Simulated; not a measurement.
# Si2Al3Dy2, PBE: a self-consistent calculation at fixed positions

Program: an electronic-structure code (development build), plane waves with its own PAW datasets. The cell is strained, with displaced atoms. It was generated, and needn't be a real material.

## Input

Lengths are in Å, energies in eV and positions fractional. Keys for the starting density, mixing and convergence are left out.

```yaml
crystal:
  lattice:
    - [-0.009625, 4.008031, 0.005739]
    - [5.053507, -2.016124, -0.009671]
    - [1.255077, -0.012198, -6.483791]
  atoms:
    - { symbol: Si, position: [0.082444, 0.189966, 0.366848] }
    - { symbol: Si, position: [0.879539, 0.808491, 0.632722] }
    - { symbol: Al, position: [0.285841, 0.597937, 0.865155] }
    - { symbol: Al, position: [0.693291, 0.401733, 0.134299] }
    - { symbol: Dy, position: [0.6316, 0.238828, 0.676449] }
    - { symbol: Dy, position: [0.383068, 0.756174, 0.326649] }
    - { symbol: Al, position: [0.006553, 0.997789, 0.007759] }
kpoints:
  mp_grid: { grid: [5, 4, 3], shift: [0.0, 0.5, 0.5] }
magnetization:
  spin_polarized: false
scf:
  occupations: { method: fermi_dirac }
  lower_state_search: "off"
hamiltonian:
  pseudopotentials: { kind: paw }
  xc: pbe
basis:
  ecutwfc: 420
```

## Result

- Free energy: -24091.1606 eV per cell, -3441.5944 eV per atom (its zero depends on the PAW datasets)
- Energy extrapolated to zero smearing: -24090.4124 eV per cell
- Valence electrons: 57
- k-points at the start of the run: 30
- Spin: not polarised

Electrons near each atom are the smooth valence density's integral over a sphere (radii in Å: Si 1.40, Al 1.40, Dy 1.40). The spheres may overlap, only waves up to 11 Å⁻¹ are summed, and the values aren't ionic charges.

| Atom | Electrons |
|---|---|
| Si 1 | 3.56 |
| Si 2 | 3.55 |
| Al 3 | 2.12 |
| Al 4 | 2.12 |
| Dy 5 | 18.03 |
| Dy 6 | 18.05 |
| Al 7 | 2.05 |

Long-wave Fourier components of the smooth valence density, as its integral over the cell times exp(-iG·r), in electrons:

| h k l | d, Å | Re | Im |
|---|---|---|---|
| 0 0 1 | 6.482 | -15.3 | 0.05 |
| 0 1 0 | 4.955 | 2.58 | 0.06 |
| 0 1 1 | 4.360 | 21.6 | 0.08 |
| 1 -1 0 | 3.721 | -18.1 | 1.60 |
| 1 0 0 | 3.710 | -17.3 | 1.23 |
| 0 1 -1 | 3.617 | -23.9 | -0.60 |
| 1 -1 -1 | 3.336 | -8.35 | 0.08 |
| 1 0 1 | 3.320 | -9.50 | 0.09 |
| 0 0 2 | 3.241 | -15.4 | 0.24 |
| 1 0 -1 | 3.128 | 24.0 | -1.01 |
| 1 -1 1 | 3.128 | 23.3 | -1.95 |
| 0 1 2 | 2.987 | -19.2 | 0.05 |
| 1 -2 0 | 2.554 | 14.1 | -1.09 |
| 1 1 0 | 2.544 | 14.7 | -0.47 |

This state isn't known to be the ground state.
